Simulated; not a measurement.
# Ti2Ir2, a composed functional: a self-consistent calculation at fixed positions

Program: an electronic-structure code (development build), plane waves with its own PAW datasets. The cell matches entry 1537695 of the Crystallography Open Database, at 0.981 times its volume per atom.

## Input

Lengths are in Å, energies in eV and positions fractional. Keys for the starting density, mixing and convergence are left out.

```yaml
crystal:
  lattice:
    - [4.14316, 0.0, 0.0]
    - [0.0, 4.14316, 0.0]
    - [0.0, 0.0, 3.476331]
  atoms:
    - { symbol: Ti, position: [0.0, 0.5, 0.5], spin: 1.0 }
    - { symbol: Ti, position: [0.5, 0.0, 0.5], spin: 1.0 }
    - { symbol: Ir, position: [0.0, 0.0, 0.0], spin: 1.0 }
    - { symbol: Ir, position: [0.5, 0.5, 0.0], spin: 1.0 }
kpoints:
  mp_grid: { grid: [4, 4, 5], shift: [0, 0, 0] }
magnetization:
  spin_polarized: true
scf:
  occupations: { method: fermi_dirac }
hamiltonian:
  pseudopotentials: { kind: paw }
  xc: { exchange: pbe, correlation: pbe, exx: { coeff: 0.157 } }
basis:
  ecutwfc: 420
```

## Result

- Free energy: -28871.6727 eV per cell, -7217.9182 eV per atom (its zero depends on the PAW datasets)
- Energy extrapolated to zero smearing: -28871.6554 eV per cell
- Valence electrons: 58
- k-points at the start of the run: 18
- Spin: collinear
- Total spin moment of the cell: about 0.1 μB

Electrons near each atom are the smooth valence density's integral over a sphere (radii in Å: Ti 1.40, Ir 1.40). The spheres may overlap, only waves up to 11 Å⁻¹ are summed, and the values aren't ionic charges. The spin moments are the program's own, from other spheres that don't overlap.

| Atom | Electrons | Spin moment, μB |
|---|---|---|
| Ti 1 | 11.13 | 0.06 |
| Ti 2 | 11.13 | 0.06 |
| Ir 3 | 16.14 | 0.00 |
| Ir 4 | 16.14 | 0.00 |

Long-wave Fourier components of the smooth valence density, as its integral over the cell times exp(-iG·r), in electrons:

| h k l | d, Å | Re | Im |
|---|---|---|---|
| 0 0 1 | 3.476 | 6.46 | 0.00 |
| 1 1 0 | 2.930 | 5.30 | 0.00 |
| 1 -1 0 | 2.930 | 5.30 | 0.00 |
| 1 1 1 | 2.240 | 24.5 | 0.00 |
| 1 1 -1 | 2.240 | 24.5 | 0.00 |
| 1 -1 1 | 2.240 | 24.5 | 0.00 |
| 1 -1 -1 | 2.240 | 24.5 | 0.00 |
| 0 2 0 | 2.072 | 22.0 | 0.00 |
| 2 0 0 | 2.072 | 22.0 | 0.00 |
| 0 2 1 | 1.780 | 0.76 | 0.00 |
| 0 2 -1 | 1.780 | 0.76 | 0.00 |
| 2 0 1 | 1.780 | 0.76 | 0.00 |
| 2 0 -1 | 1.780 | 0.76 | 0.00 |
| 0 0 2 | 1.738 | 15.9 | 0.00 |

This state isn't known to be the ground state.
